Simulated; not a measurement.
# Pr2Ni4Si4, r2SCAN +U: a self-consistent calculation at fixed positions

Program: an electronic-structure code (development build), plane waves with its own PAW datasets. The cell is a known structure type with other elements put in, at an estimated volume. It was generated, and needn't be a real material.

## Input

Lengths are in Å, energies in eV and positions fractional. Keys for the starting density, mixing and convergence are left out.

```yaml
crystal:
  lattice:
    - [3.91202674, 3.91202674, 0.0]
    - [5.86804061, 1.95601387, -5.13508316]
    - [1.95601387, 5.86804061, -5.13508316]
  atoms:
    - { symbol: Pr, position: [0.0, 0.0, 0.0], spin: 2.0 }
    - { symbol: Pr, position: [0.5, 0.5, 0.5], spin: 2.0 }
    - { symbol: Ni, position: [0.25, 0.0, 0.5], spin: 2.0 }
    - { symbol: Ni, position: [0.75, 0.5, 0.0], spin: 2.0 }
    - { symbol: Ni, position: [0.25, 0.5, 0.0], spin: 2.0 }
    - { symbol: Ni, position: [0.75, 0.0, 0.5], spin: 2.0 }
    - { symbol: Si, position: [0.2614, 0.1193, 0.1193] }
    - { symbol: Si, position: [0.7614, 0.6193, 0.6193] }
    - { symbol: Si, position: [0.2386, 0.3807, 0.3807] }
    - { symbol: Si, position: [0.7386, 0.8807, 0.8807] }
kpoints:
  mp_grid: { grid: [5, 4, 4], shift: [0.5, 0.0, 0.0] }
magnetization:
  spin_polarized: true
scf:
  occupations: { method: fermi_dirac, width: 0.0385 }
hamiltonian:
  pseudopotentials: { kind: paw }
  xc: r2scan
  hubbard:
    projectors: all-electron-ortho-atomic
    sites:
      - { species: Ni, l: d, u_eff: 4.06 }
      - { species: Pr, l: f, u_eff: 4.02 }
basis:
  ecutwfc: 500
```

## Result

- Free energy: -39834.3911 eV per cell, -3983.4391 eV per atom (its zero depends on the PAW datasets)
- Energy extrapolated to zero smearing: -39834.3857 eV per cell
- Valence electrons: 114
- k-points at the start of the run: 27
- Spin: collinear
- Total spin moment of the cell: about 6.8 μB

Electrons near each atom are the smooth valence density's integral over a sphere (radii in Å: Pr 1.40, Ni 1.38, Si 1.40). The spheres may overlap, only waves up to 11 Å⁻¹ are summed, and the values aren't ionic charges. The spin moments are the program's own, from other spheres that don't overlap.

| Atom | Electrons | Spin moment, μB |
|---|---|---|
| Pr 1 | 10.47 | 2.04 |
| Pr 2 | 10.47 | 2.04 |
| Ni 3 | 17.90 | 0.69 |
| Ni 4 | 17.90 | 0.69 |
| Ni 5 | 17.90 | 0.69 |
| Ni 6 | 17.90 | 0.69 |
| Si 7 | 3.69 | 0.00 |
| Si 8 | 3.69 | 0.00 |
| Si 9 | 3.69 | 0.00 |
| Si 10 | 3.69 | 0.00 |

Long-wave Fourier components of the smooth valence density, as its integral over the cell times exp(-iG·r), in electrons:

| h k l | d, Å | Re | Im |
|---|---|---|---|
| 0 1 1 | 5.135 | -45.4 | 0.00 |
| 1 0 1 | 3.656 | 9.23 | 0.00 |
| 1 2 1 | 3.656 | 9.22 | 0.00 |
| 1 1 0 | 3.656 | 9.23 | 0.00 |
| 1 1 2 | 3.656 | 9.22 | 0.00 |
| 0 1 -1 | 2.766 | -39.5 | 0.00 |
| 2 2 2 | 2.766 | -39.5 | 0.00 |
| 1 2 3 | 2.576 | 10.2 | 0.00 |
| 1 3 2 | 2.576 | 10.2 | 0.00 |
| 1 0 -1 | 2.576 | 10.2 | 0.00 |
| 1 -1 0 | 2.576 | 10.2 | 0.00 |
| 0 2 2 | 2.567 | 56.0 | 0.00 |
| 0 0 2 | 2.435 | 56.5 | 0.00 |
| 0 2 0 | 2.435 | 56.5 | 0.00 |

This state isn't known to be the ground state. An open f shell has many self-consistent states, and a run often ends in a higher one.
